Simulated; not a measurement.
# InSiTe3, a composed functional: a self-consistent calculation at fixed positions

Program: an electronic-structure code (development build), plane waves with its own PAW datasets. The cell is strained, with displaced atoms. It was generated, and needn't be a real material.

## Input

Lengths are in Å, energies in eV and positions fractional. Keys for the starting density, mixing and convergence are left out.

```yaml
crystal:
  lattice:
    - [3.361929, 5.976304, -0.065957]
    - [-3.545023, 6.082013, -0.097038]
    - [0.031342, -0.094894, 6.73345]
  atoms:
    - { symbol: In, position: [0.351212, 0.341863, 0.478067] }
    - { symbol: Si, position: [0.037346, 0.024946, 0.330775] }
    - { symbol: Te, position: [0.011062, 0.65465, 0.241329] }
    - { symbol: Te, position: [0.352312, 0.018755, 0.209848] }
    - { symbol: Te, position: [0.680634, 0.329295, 0.214423] }
kpoints:
  mp_grid: { grid: [2, 2, 2], shift: [0, 0, 0] }
magnetization:
  spin_polarized: false
scf:
  occupations: { method: fermi_dirac, width: 0.0392 }
hamiltonian:
  pseudopotentials: { kind: paw }
  xc: { preset: r2scan0, exx: 0.306 }
basis:
  ecutwfc: 500
```

## Result

The hybrid ran on the mesh above. Its free energy and density were then corrected to a 3×3×3 mesh, by adding the change that an r2SCAN run showed between the two meshes.

- Free energy: -27232.6806 eV per cell, -5446.5361 eV per atom (its zero depends on the PAW datasets)
- Valence electrons: 65
- k-points at the start of the run: 8
- Spin: not polarised

Electrons near each atom are the smooth valence density's integral over a sphere (radii in Å: In 1.40, Si 1.40, Te 1.40). The spheres may overlap, only waves up to 11 Å⁻¹ are summed, and the values aren't ionic charges.

| Atom | Electrons |
|---|---|
| In 1 | 11.36 |
| Si 2 | 3.29 |
| Te 3 | 14.04 |
| Te 4 | 14.21 |
| Te 5 | 14.14 |

Long-wave Fourier components of the smooth valence density, as the integral over the cell of the density times exp(-iG·r), in electrons:

| h k l | d, Å | Re | Im |
|---|---|---|---|
| 0 0 1 | 6.731 | -5.23 | -46.0 |
| 0 1 0 | 6.071 | -3.97 | -11.9 |
| 1 1 0 | 6.025 | -3.99 | 10.3 |
| 1 0 0 | 5.914 | -4.14 | -8.84 |
| 0 1 -1 | 4.557 | 8.99 | 6.39 |
| 1 1 -1 | 4.552 | 1.08 | -11.7 |
| 0 1 1 | 4.461 | 2.48 | 5.75 |
| 1 0 -1 | 4.456 | 3.59 | 8.94 |
| 1 1 1 | 4.430 | 4.56 | -9.28 |
| 1 0 1 | 4.429 | 1.48 | 6.84 |
| 1 2 0 | 3.519 | -8.81 | -28.0 |
| 1 -1 0 | 3.452 | -8.24 | -26.3 |
| 2 1 0 | 3.427 | -0.98 | 26.4 |
| 0 0 2 | 3.366 | -21.5 | -6.96 |

This state isn't known to be the ground state.
